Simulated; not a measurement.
# SnCl2N2H4, Hartree-Fock: a self-consistent calculation at fixed positions

Program: an electronic-structure code (development build), plane waves with its own PAW datasets. The cell is a known structure type with other elements put in, then strained and with its atoms displaced. It was generated, and needn't be a real material.

## Input

Lengths are in Å, energies in eV and positions fractional. Keys for the starting density, mixing and convergence are left out.

```yaml
crystal:
  lattice:
    - [0.066573, 3.747154, 0.014525]
    - [5.984662, -1.764015, 0.062573]
    - [1.47321, 0.006279, -5.354758]
  atoms:
    - { symbol: Sn, position: [0.99217, 0.003902, 0.002126] }
    - { symbol: Cl, position: [0.883838, 0.757297, 0.748785] }
    - { symbol: Cl, position: [0.066581, 0.236123, 0.238284] }
    - { symbol: "N", position: [0.635019, 0.195658, 0.772005] }
    - { symbol: "N", position: [0.373616, 0.771032, 0.245507] }
    - { symbol: H, position: [0.581746, 0.195097, 0.564802] }
    - { symbol: H, position: [0.372074, 0.782577, 0.468686] }
    - { symbol: H, position: [0.70244, 0.406638, 0.770345] }
    - { symbol: H, position: [0.297129, 0.604745, 0.237928] }
kpoints:
  mp_grid: { grid: [4, 2, 2], shift: [0, 0, 0] }
magnetization:
  spin_polarized: false
scf:
  occupations: { method: fermi_dirac }
hamiltonian:
  pseudopotentials: { kind: paw }
  xc: hf
basis:
  ecutwfc: 420
```

## Result

The hybrid ran on the mesh above. Its free energy and density were then corrected to a 5×3×4 mesh, by adding the change that a PBE run showed between the two meshes.

- Free energy: -8910.7143 eV per cell, -990.0794 eV per atom (its zero depends on the PAW datasets)
- Valence electrons: 42
- k-points at the start of the run: 12
- Spin: not polarised

Electrons near each atom are the smooth valence density's integral over a sphere (radii in Å: Sn 1.40, Cl 1.28, N 1.02, H 0.66). The spheres may overlap, only waves up to 11 Å⁻¹ are summed, and the values aren't ionic charges.

| Atom | Electrons |
|---|---|
| Sn 1 | 12.14 |
| Cl 2 | 6.36 |
| Cl 3 | 6.44 |
| N 4 | 4.96 |
| N 5 | 5.05 |
| H 6 | 0.73 |
| H 7 | 0.63 |
| H 8 | 0.62 |
| H 9 | 0.98 |

Long-wave Fourier components of the smooth valence density, as its integral over the cell times exp(-iG·r), in electrons:

| h k l | d, Å | Re | Im |
|---|---|---|---|
| 0 1 0 | 5.818 | 13.6 | 0.12 |
| 0 0 1 | 5.371 | 11.0 | -0.06 |
| 0 1 1 | 4.567 | 9.42 | -0.67 |
| 1 0 0 | 3.604 | 9.64 | 1.58 |
| 1 -1 0 | 3.528 | 5.91 | 2.18 |
| 0 1 -1 | 3.525 | 8.61 | -1.57 |
| 1 0 1 | 3.097 | -1.58 | 0.08 |
| 1 -1 -1 | 3.069 | -1.95 | 0.52 |
| 0 2 0 | 2.909 | -5.44 | -2.08 |
| 1 0 -1 | 2.898 | 17.9 | 1.27 |
| 0 2 1 | 2.883 | 9.08 | -0.04 |
| 1 -1 1 | 2.841 | 17.4 | 0.83 |
| 1 1 0 | 2.745 | 9.24 | -0.01 |
| 0 1 2 | 2.715 | 6.43 | -0.54 |

This state isn't known to be the ground state.
